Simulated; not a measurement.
# Co4Sc8, a composed functional: a self-consistent calculation at fixed positions

Program: an electronic-structure code (development build), plane waves with its own PAW datasets. The cell is disordered. It was generated, and needn't be a real material.

## Input

Lengths are in Å, energies in eV and positions fractional. Keys for the starting density, mixing and convergence are left out.

```yaml
crystal:
  lattice:
    - [7.010048, -0.65006, 0.751809]
    - [0.13826, 6.366029, 0.234137]
    - [0.145883, -0.10779, 5.647239]
  atoms:
    - { symbol: Co, position: [0.422944, 0.881177, 0.972597] }
    - { symbol: Co, position: [0.724893, 0.769806, 0.06459] }
    - { symbol: Co, position: [0.142138, 0.764054, 0.291362] }
    - { symbol: Co, position: [0.340167, 0.577963, 0.745983] }
    - { symbol: Sc, position: [0.417889, 0.499986, 0.186685] }
    - { symbol: Sc, position: [0.228143, 0.21594, 0.569159] }
    - { symbol: Sc, position: [0.737603, 0.106164, 0.762403] }
    - { symbol: Sc, position: [0.151949, 0.146765, 0.08363] }
    - { symbol: Sc, position: [0.044763, 0.814602, 0.760918] }
    - { symbol: Sc, position: [0.495372, 0.889947, 0.443377] }
    - { symbol: Sc, position: [0.716599, 0.554621, 0.63761] }
    - { symbol: Sc, position: [0.809757, 0.376823, 0.163225] }
kpoints:
  mp_grid: { grid: [3, 3, 3], shift: [0.5, 0.0, 0.5] }
magnetization:
  spin_polarized: false
scf:
  occupations: { method: fermi_dirac }
  lower_state_search: "off"
hamiltonian:
  pseudopotentials: { kind: paw }
  xc: { exchange: rpw86, correlation: pbe }
basis:
  ecutwfc: 420
```

## Result

- Free energy: -37852.8007 eV per cell, -3154.4001 eV per atom (its zero depends on the PAW datasets)
- Energy extrapolated to zero smearing: -37852.4770 eV per cell
- Valence electrons: 156
- k-points at the start of the run: 14
- Spin: not polarised

Electrons near each atom are the smooth valence density's integral over a sphere (radii in Å: Co 1.39, Sc 1.40). The spheres may overlap, only waves up to 11 Å⁻¹ are summed, and the values aren't ionic charges.

| Atom | Electrons |
|---|---|
| Co 1 | 16.66 |
| Co 2 | 16.61 |
| Co 3 | 16.37 |
| Co 4 | 16.57 |
| Sc 5 | 9.71 |
| Sc 6 | 9.61 |
| Sc 7 | 9.58 |
| Sc 8 | 9.68 |
| Sc 9 | 9.69 |
| Sc 10 | 9.64 |
| Sc 11 | 9.55 |
| Sc 12 | 9.53 |

Long-wave Fourier components of the smooth valence density, as its integral over the cell times exp(-iG·r), in electrons:

| h k l | d, Å | Re | Im |
|---|---|---|---|
| 1 0 0 | 7.000 | -16.4 | -14.8 |
| 0 1 0 | 6.355 | 2.05 | 38.3 |
| 0 0 1 | 5.598 | 19.9 | 2.07 |
| 1 -1 0 | 4.877 | 0.13 | 8.18 |
| 1 0 1 | 4.691 | -7.00 | 2.38 |
| 1 1 0 | 4.551 | 8.22 | -13.7 |
| 0 1 1 | 4.259 | 12.4 | 10.5 |
| 0 1 -1 | 4.145 | 4.69 | 12.1 |
| 1 0 -1 | 4.109 | -5.17 | 16.4 |
| 1 -1 1 | 3.818 | -10.1 | 12.5 |
| 1 1 1 | 3.733 | -16.0 | -5.82 |
| 1 -1 -1 | 3.551 | 15.8 | 5.65 |
| 2 0 0 | 3.500 | -25.0 | 0.92 |
| 1 1 -1 | 3.359 | 3.42 | -16.1 |

This state isn't known to be the ground state.
